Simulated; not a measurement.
# Cs2O4BrSn, r2SCAN: a self-consistent calculation at fixed positions

Program: an electronic-structure code (development build), plane waves with its own PAW datasets. The cell is a known structure type with other elements put in, at an estimated volume. It was generated, and needn't be a real material.

## Input

Lengths are in Å, energies in eV and positions fractional. Keys for the starting density, mixing and convergence are left out.

```yaml
crystal:
  lattice:
    - [4.063284, 0.0, 0.0]
    - [0.0, 4.063284, 0.0]
    - [0.0, 0.0, 9.623955]
  atoms:
    - { symbol: Cs, position: [0.5, 0.5, 0.7285] }
    - { symbol: Cs, position: [0.5, 0.5, 0.2715] }
    - { symbol: O, position: [0.5, 0.0, 0.85] }
    - { symbol: O, position: [0.0, 0.5, 0.85] }
    - { symbol: O, position: [0.5, 0.0, 0.15] }
    - { symbol: O, position: [0.0, 0.5, 0.15] }
    - { symbol: Br, position: [0.0, 0.0, 0.5] }
    - { symbol: Sn, position: [0.0, 0.0, 0.0] }
kpoints:
  mp_grid: { grid: [5, 5, 2], shift: [0.0, 0.0, 0.5] }
magnetization:
  spin_polarized: false
scf:
  occupations: { method: fermi_dirac }
  lower_state_search: "off"
hamiltonian:
  pseudopotentials: { kind: paw }
  xc: r2scan
basis:
  ecutwfc: 500
```

## Result

- Free energy: -22467.8368 eV per cell, -2808.4796 eV per atom (its zero depends on the PAW datasets)
- Energy extrapolated to zero smearing: -22467.6906 eV per cell
- Valence electrons: 63
- k-points at the start of the run: 6
- Spin: not polarised

Electrons near each atom are the smooth valence density's integral over a sphere (radii in Å: Cs 1.40, O 0.95, Br 1.40, Sn 1.40). The spheres may overlap, only waves up to 11 Å⁻¹ are summed, and the values aren't ionic charges.

| Atom | Electrons |
|---|---|
| Cs 1 | 6.83 |
| Cs 2 | 6.83 |
| O 3 | 5.52 |
| O 4 | 5.52 |
| O 5 | 5.52 |
| O 6 | 5.52 |
| Br 7 | 5.98 |
| Sn 8 | 11.67 |

Long-wave Fourier components of the smooth valence density, as its integral over the cell times exp(-iG·r), in electrons:

| h k l | d, Å | Re | Im |
|---|---|---|---|
| 0 0 1 | 9.624 | 18.1 | 0.00 |
| 0 0 2 | 4.812 | -1.88 | 0.00 |
| 0 1 0 | 4.063 | 4.61 | 0.00 |
| 1 0 0 | 4.063 | 4.61 | 0.00 |
| 0 1 1 | 3.743 | 6.54 | 0.00 |
| 0 1 -1 | 3.743 | 6.54 | 0.00 |
| 1 0 1 | 3.743 | 6.54 | 0.00 |
| 1 0 -1 | 3.743 | 6.54 | 0.00 |
| 0 0 3 | 3.208 | -9.68 | 0.00 |
| 0 1 2 | 3.104 | 17.4 | 0.00 |
| 0 1 -2 | 3.104 | 17.4 | 0.00 |
| 1 0 2 | 3.104 | 17.4 | 0.00 |
| 1 0 -2 | 3.104 | 17.4 | 0.00 |
| 1 1 0 | 2.873 | -1.68 | 0.00 |

This state isn't known to be the ground state.
